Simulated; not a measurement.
# Co2Be4O8, a composed functional: a self-consistent calculation at fixed positions

Program: an electronic-structure code (development build), plane waves with its own PAW datasets. The cell is a known structure type with other elements put in, at an estimated volume. It was generated, and needn't be a real material.

## Input

Lengths are in Å, energies in eV and positions fractional. Keys for the starting density, mixing and convergence are left out.

```yaml
crystal:
  lattice:
    - [0.0, 3.8734077, 3.8734077]
    - [3.8734077, 0.0, 3.8734077]
    - [3.8734077, 3.8734077, 0.0]
  atoms:
    - { symbol: Co, position: [0.125, 0.125, 0.125] }
    - { symbol: Co, position: [0.875, 0.875, 0.875] }
    - { symbol: Be, position: [0.5, 0.5, 0.5] }
    - { symbol: Be, position: [0.0, 0.5, 0.5] }
    - { symbol: Be, position: [0.5, 0.5, 0.0] }
    - { symbol: Be, position: [0.5, 0.0, 0.5] }
    - { symbol: O, position: [0.2615, 0.2615, 0.2615] }
    - { symbol: O, position: [0.2845, 0.7385, 0.7385] }
    - { symbol: O, position: [0.2615, 0.2615, 0.7155] }
    - { symbol: O, position: [0.7385, 0.2845, 0.7385] }
    - { symbol: O, position: [0.7155, 0.2615, 0.2615] }
    - { symbol: O, position: [0.7385, 0.7385, 0.7385] }
    - { symbol: O, position: [0.2615, 0.7155, 0.2615] }
    - { symbol: O, position: [0.7385, 0.7385, 0.2845] }
kpoints:
  mp_grid: { grid: [4, 4, 4], shift: [0.0, 0.0, 0.0] }
magnetization:
  spin_polarized: false
scf:
  occupations: { method: fermi_dirac }
  lower_state_search: "off"
hamiltonian:
  pseudopotentials: { kind: paw }
  xc: { exchange: rpw86, correlation: pbe }
basis:
  ecutwfc: 420
```

## Result

- Free energy: -15270.6912 eV per cell, -1090.7637 eV per atom (its zero depends on the PAW datasets)
- Energy extrapolated to zero smearing: -15270.5419 eV per cell
- Valence electrons: 90
- k-points at the start of the run: 8
- Spin: not polarised

Electrons near each atom are the smooth valence density's integral over a sphere (radii in Å: Co 1.39, Be 1.31, O 0.95). The spheres may overlap, only waves up to 11 Å⁻¹ are summed, and the values aren't ionic charges.

| Atom | Electrons |
|---|---|
| Co 1 | 17.57 |
| Co 2 | 17.57 |
| Be 3 | 3.01 |
| Be 4 | 3.01 |
| Be 5 | 3.01 |
| Be 6 | 3.01 |
| O 7 | 5.71 |
| O 8 | 5.71 |
| O 9 | 5.71 |
| O 10 | 5.71 |
| O 11 | 5.71 |
| O 12 | 5.71 |
| O 13 | 5.71 |
| O 14 | 5.71 |

Long-wave Fourier components of the smooth valence density, as its integral over the cell times exp(-iG·r), in electrons:

| h k l | d, Å | Re | Im |
|---|---|---|---|
| 0 0 1 | 4.473 | 13.7 | 0.00 |
| 0 1 0 | 4.473 | 13.7 | 0.00 |
| 1 0 0 | 4.473 | 13.7 | 0.00 |
| 1 1 1 | 4.473 | -13.7 | 0.00 |
| 0 1 -1 | 2.739 | 24.2 | 0.00 |
| 1 0 -1 | 2.739 | 24.2 | 0.00 |
| 1 1 2 | 2.739 | -24.2 | 0.00 |
| 1 2 1 | 2.739 | -24.2 | 0.00 |
| 1 -1 0 | 2.739 | 24.2 | 0.00 |
| 2 1 1 | 2.739 | -24.2 | 0.00 |
| 0 1 2 | 2.336 | -14.6 | 0.00 |
| 0 2 1 | 2.336 | -14.6 | 0.00 |
| 1 0 2 | 2.336 | -14.6 | 0.00 |
| 1 1 -1 | 2.336 | 14.6 | 0.00 |

This state isn't known to be the ground state.
